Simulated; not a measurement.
# Hg2Sm2Cs2S6, PBE +U: a self-consistent calculation at fixed positions

Program: an electronic-structure code (development build), plane waves with its own PAW datasets. The cell is a known structure type with other elements put in, then strained and with its atoms displaced. It was generated, and needn't be a real material.

## Input

Lengths are in Å, energies in eV and positions fractional. Keys for the starting density, mixing and convergence are left out.

```yaml
crystal:
  lattice:
    - [4.178967, -0.051411, 0.01532]
    - [2.182743, -7.814903, 0.113109]
    - [-0.039704, 0.150655, -10.988116]
  atoms:
    - { symbol: Hg, position: [0.451169, 0.086262, 0.746778] }
    - { symbol: Hg, position: [0.539672, 0.923501, 0.234018] }
    - { symbol: Sm, position: [0.984724, 0.983524, 0.009232] }
    - { symbol: Sm, position: [0.017392, 0.965422, 0.499527] }
    - { symbol: Cs, position: [0.769753, 0.517358, 0.756541] }
    - { symbol: Cs, position: [0.248666, 0.49981, 0.24455] }
    - { symbol: S, position: [0.381674, 0.247903, 0.935435] }
    - { symbol: S, position: [0.606021, 0.761142, 0.461367] }
    - { symbol: S, position: [0.614972, 0.751017, 0.040004] }
    - { symbol: S, position: [0.416397, 0.249686, 0.555731] }
    - { symbol: S, position: [0.051674, 0.882048, 0.750997] }
    - { symbol: S, position: [0.999746, 0.114397, 0.252564] }
kpoints:
  mp_grid: { grid: [5, 3, 2], shift: [0.5, 0.5, 0.0] }
magnetization:
  spin_polarized: false
scf:
  occupations: { method: methfessel_paxton, width: 0.0354 }
hamiltonian:
  pseudopotentials: { kind: paw }
  xc: pbe
  hubbard:
    projectors: all-electron-ortho-atomic
    sites: [{ species: Sm, l: f, u_eff: 3.56 }]
basis:
  ecutwfc: 420
```

## Result

- Free energy: -60871.2835 eV per cell, -5072.6070 eV per atom (its zero depends on the PAW datasets)
- Energy extrapolated to zero smearing: -60871.2833 eV per cell
- Valence electrons: 126
- k-points at the start of the run: 16
- Spin: not polarised

Electrons near each atom are the smooth valence density's integral over a sphere (radii in Å: Hg 1.40, Sm 1.40, Cs 1.40, S 1.32). The spheres may overlap, only waves up to 11 Å⁻¹ are summed, and the values aren't ionic charges.

| Atom | Electrons |
|---|---|
| Hg 1 | 18.70 |
| Hg 2 | 18.69 |
| Sm 3 | 13.64 |
| Sm 4 | 13.67 |
| Cs 5 | 6.70 |
| Cs 6 | 6.69 |
| S 7 | 5.30 |
| S 8 | 5.33 |
| S 9 | 5.33 |
| S 10 | 5.21 |
| S 11 | 5.32 |
| S 12 | 5.37 |

Eigenvalues of the Hubbard occupation matrices (for one spin):

- Sm 3 4f: 0.00 0.01 0.01 0.01 0.71 0.99 1.00
- Sm 4 4f: 0.00 0.01 0.01 0.02 0.68 0.99 1.00

Long-wave Fourier components of the smooth valence density, as its integral over the cell times exp(-iG·r), in electrons:

| h k l | d, Å | Re | Im |
|---|---|---|---|
| 0 0 1 | 10.985 | 1.92 | 0.68 |
| 0 1 0 | 7.785 | 53.9 | 4.35 |
| 0 1 -1 | 6.435 | -15.5 | 1.09 |
| 0 1 1 | 6.272 | 16.8 | -1.68 |
| 0 0 2 | 5.492 | -14.7 | -4.88 |
| 0 1 -2 | 4.546 | -1.72 | 9.76 |
| 0 1 2 | 4.432 | 1.50 | 0.88 |
| 1 1 0 | 4.060 | -12.5 | 2.93 |
| 1 0 0 | 4.011 | -11.4 | -1.83 |
| 0 2 0 | 3.893 | 30.2 | 5.31 |
| 1 1 -1 | 3.825 | 3.46 | 1.54 |
| 1 1 1 | 3.791 | -7.29 | -1.39 |
| 1 0 1 | 3.768 | 2.81 | 1.26 |
| 1 0 -1 | 3.767 | -3.79 | 3.10 |

This state isn't known to be the ground state.
